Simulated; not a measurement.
# Ta2Cu2P2O2, BLYP: a self-consistent calculation at fixed positions

Program: an electronic-structure code (development build), plane waves with its own PAW datasets. The cell is a known structure type with other elements put in, at an estimated volume. It was generated, and needn't be a real material.

## Input

Lengths are in Å, energies in eV and positions fractional. Keys for the starting density, mixing and convergence are left out.

```yaml
crystal:
  lattice:
    - [3.595393, 0.0, 0.0]
    - [0.0, 3.595393, 0.0]
    - [0.0, 0.0, 7.80312]
  atoms:
    - { symbol: Ta, position: [0.25, 0.25, 0.66362] }
    - { symbol: Ta, position: [0.75, 0.75, 0.33638] }
    - { symbol: Cu, position: [0.75, 0.25, 0.0] }
    - { symbol: Cu, position: [0.25, 0.75, 0.0] }
    - { symbol: P, position: [0.25, 0.25, 0.1784] }
    - { symbol: P, position: [0.75, 0.75, 0.8216] }
    - { symbol: O, position: [0.75, 0.25, 0.5] }
    - { symbol: O, position: [0.25, 0.75, 0.5] }
kpoints:
  mp_grid: { grid: [5, 5, 3], shift: [0.0, 0.0, 0.0] }
magnetization:
  spin_polarized: false
scf:
  occupations: { method: fermi_dirac }
  lower_state_search: "off"
hamiltonian:
  pseudopotentials: { kind: paw }
  xc: blyp
basis:
  ecutwfc: 420
```

## Result

- Free energy: -35840.1552 eV per cell, -4480.0194 eV per atom (its zero depends on the PAW datasets)
- Energy extrapolated to zero smearing: -35840.0987 eV per cell
- Valence electrons: 86
- k-points at the start of the run: 12
- Spin: not polarised

Electrons near each atom are the smooth valence density's integral over a sphere (radii in Å: Ta 1.40, Cu 1.40, P 1.39, O 0.95). The spheres may overlap, only waves up to 11 Å⁻¹ are summed, and the values aren't ionic charges.

| Atom | Electrons |
|---|---|
| Ta 1 | 11.11 |
| Ta 2 | 11.11 |
| Cu 3 | 19.28 |
| Cu 4 | 19.28 |
| P 5 | 5.06 |
| P 6 | 5.06 |
| O 7 | 5.75 |
| O 8 | 5.75 |

Long-wave Fourier components of the smooth valence density, as its integral over the cell times exp(-iG·r), in electrons:

| h k l | d, Å | Re | Im |
|---|---|---|---|
| 0 0 1 | 7.803 | 16.7 | 0.00 |
| 0 0 2 | 3.902 | 30.9 | 0.00 |
| 0 1 1 | 3.265 | 8.25 | 0.00 |
| 0 1 -1 | 3.265 | -8.25 | 0.00 |
| 1 0 1 | 3.265 | 8.25 | 0.00 |
| 1 0 -1 | 3.265 | -8.25 | 0.00 |
| 0 1 2 | 2.644 | -11.8 | 0.00 |
| 0 1 -2 | 2.644 | 11.8 | 0.00 |
| 1 0 2 | 2.644 | -11.8 | 0.00 |
| 1 0 -2 | 2.644 | 11.8 | 0.00 |
| 0 0 3 | 2.601 | 27.4 | 0.00 |
| 1 1 0 | 2.542 | 21.8 | 0.00 |
| 1 -1 0 | 2.542 | -21.8 | 0.00 |
| 1 1 1 | 2.417 | 22.6 | 0.00 |

This state isn't known to be the ground state.
